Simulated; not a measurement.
# YRu2Si2, PBE with spin-orbit coupling: a self-consistent calculation at fixed positions

Program: an electronic-structure code (development build), plane waves with its own PAW datasets. The cell is strained, with displaced atoms. It was generated, and needn't be a real material.

## Input

Lengths are in Å, energies in eV and positions fractional. Keys for the starting density, mixing and convergence are left out.

```yaml
crystal:
  lattice:
    - [-0.013115, 4.141284, 0.005643]
    - [4.167316, -0.013115, -0.011452]
    - [2.090241, 2.057609, -4.806899]
  atoms:
    - { symbol: "Y", position: [0.013556, 0.983998, 0.007859] }
    - { symbol: Ru, position: [0.759711, 0.244128, 0.499433] }
    - { symbol: Ru, position: [0.253177, 0.754823, 0.497579] }
    - { symbol: Si, position: [0.375298, 0.377107, 0.241808] }
    - { symbol: Si, position: [0.620492, 0.64379, 0.749442] }
kpoints:
  mp_grid: { grid: [5, 5, 4], shift: [0.0, 0.5, 0.0] }
magnetization:
  noncollinear: true
  spin_orbit: true
scf:
  occupations: { method: fermi_dirac, width: 0.0455 }
hamiltonian:
  pseudopotentials: { kind: paw_fr }
  xc: pbe
basis:
  ecutwfc: 420
```

## Result

- Free energy: -16885.8130 eV per cell, -3377.1626 eV per atom (its zero depends on the PAW datasets)
- Energy extrapolated to zero smearing: -16885.7997 eV per cell
- Valence electrons: 51
- k-points at the start of the run: 51
- Spin: spinor wavefunctions, with every site's spin moment under 0.01 μB

Electrons near each atom are the smooth valence density's integral over a sphere (radii in Å: Y 1.40, Ru 1.40, Si 1.40). The spheres may overlap, only waves up to 11 Å⁻¹ are summed, and the values aren't ionic charges.

| Atom | Electrons |
|---|---|
| Y 1 | 8.86 |
| Ru 2 | 15.42 |
| Ru 3 | 15.41 |
| Si 4 | 3.95 |
| Si 5 | 4.00 |

Long-wave Fourier components of the smooth valence density, as its integral over the cell times exp(-iG·r), in electrons:

| h k l | d, Å | Re | Im |
|---|---|---|---|
| 0 0 1 | 4.804 | -18.1 | -0.63 |
| 0 1 1 | 3.831 | 3.20 | 0.45 |
| 0 1 0 | 3.816 | 4.96 | 0.84 |
| 1 0 0 | 3.807 | 4.47 | -0.63 |
| 1 0 1 | 3.799 | 3.36 | -0.99 |
| 1 -1 0 | 2.947 | -11.9 | 0.07 |
| 1 1 1 | 2.928 | -11.8 | 0.30 |
| 0 1 2 | 2.546 | 5.37 | 0.00 |
| 1 0 -1 | 2.537 | 4.78 | -0.14 |
| 0 1 -1 | 2.533 | 4.37 | 0.55 |
| 1 0 2 | 2.530 | 5.44 | -0.71 |
| 1 -1 -1 | 2.518 | 20.2 | -1.43 |
| 1 -1 1 | 2.505 | 19.8 | -1.52 |
| 1 1 2 | 2.502 | 20.1 | -0.63 |

This state isn't known to be the ground state.
